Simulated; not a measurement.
# Cu6Se6, a composed functional: a self-consistent calculation at fixed positions

Program: an electronic-structure code (development build), plane waves with its own PAW datasets. The cell is strained, with displaced atoms. It was generated, and needn't be a real material.

## Input

Lengths are in Å, energies in eV and positions fractional. Keys for the starting density, mixing and convergence are left out.

```yaml
crystal:
  lattice:
    - [4.011985, 0.048805, -0.066295]
    - [-1.963726, 3.425503, -0.029209]
    - [-0.290398, -0.315404, 17.116995]
  atoms:
    - { symbol: Cu, position: [0.335522, 0.665791, 0.745174] }
    - { symbol: Cu, position: [0.602261, 0.326451, 0.257286] }
    - { symbol: Cu, position: [0.339125, 0.65629, 0.107919] }
    - { symbol: Cu, position: [0.635085, 0.310094, 0.607766] }
    - { symbol: Cu, position: [0.371682, 0.694709, 0.392184] }
    - { symbol: Cu, position: [0.639378, 0.34077, 0.8835] }
    - { symbol: Se, position: [0.282411, 0.634446, 0.252261] }
    - { symbol: Se, position: [0.649811, 0.31745, 0.759382] }
    - { symbol: Se, position: [0.025408, 0.967094, 0.062156] }
    - { symbol: Se, position: [0.989671, 0.012115, 0.564962] }
    - { symbol: Se, position: [0.990359, 0.010353, 0.43702] }
    - { symbol: Se, position: [0.013006, 0.009197, 0.934952] }
kpoints:
  mp_grid: { grid: [5, 5, 1], shift: [0.5, 0.0, 0.0] }
magnetization:
  spin_polarized: false
scf:
  occupations: { method: fermi_dirac }
  lower_state_search: "off"
hamiltonian:
  pseudopotentials: { kind: paw }
  xc: { exchange: slater, correlation: pbe }
basis:
  ecutwfc: 420
```

## Result

- Free energy: -71212.9112 eV per cell, -5934.4093 eV per atom (its zero depends on the PAW datasets)
- Energy extrapolated to zero smearing: -71212.8438 eV per cell
- Valence electrons: 210
- k-points at the start of the run: 13
- Spin: not polarised

Electrons near each atom are the smooth valence density's integral over a sphere (radii in Å: Cu 1.40, Se 1.40). The spheres may overlap, only waves up to 11 Å⁻¹ are summed, and the values aren't ionic charges.

| Atom | Electrons |
|---|---|
| Cu 1 | 18.61 |
| Cu 2 | 18.69 |
| Cu 3 | 18.54 |
| Cu 4 | 18.54 |
| Cu 5 | 18.61 |
| Cu 6 | 18.78 |
| Se 7 | 15.27 |
| Se 8 | 15.40 |
| Se 9 | 15.22 |
| Se 10 | 15.19 |
| Se 11 | 15.21 |
| Se 12 | 15.17 |

Long-wave Fourier components of the smooth valence density, as the integral over the cell of the density times exp(-iG·r), in electrons:

| h k l | d, Å | Re | Im |
|---|---|---|---|
| 0 0 1 | 17.102 | -1.37 | 1.20 |
| 0 0 2 | 8.551 | -10.9 | 3.22 |
| 0 0 3 | 5.700 | -0.23 | -0.87 |
| 0 0 4 | 4.275 | -4.54 | -8.17 |
| 1 0 0 | 3.502 | -21.8 | -8.18 |
| 1 0 -1 | 3.463 | 32.1 | -4.07 |
| 0 1 0 | 3.447 | -8.79 | -2.19 |
| 1 -1 0 | 3.431 | -1.71 | -4.41 |
| 0 0 5 | 3.420 | -1.37 | -4.82 |
| 0 1 -1 | 3.403 | -32.4 | 0.51 |
| 1 0 1 | 3.400 | -26.1 | -5.82 |
| 1 -1 -1 | 3.371 | -23.0 | -5.04 |
| 1 -1 1 | 3.357 | 26.8 | -9.74 |
| 0 1 1 | 3.356 | 24.0 | 5.00 |

This state isn't known to be the ground state.
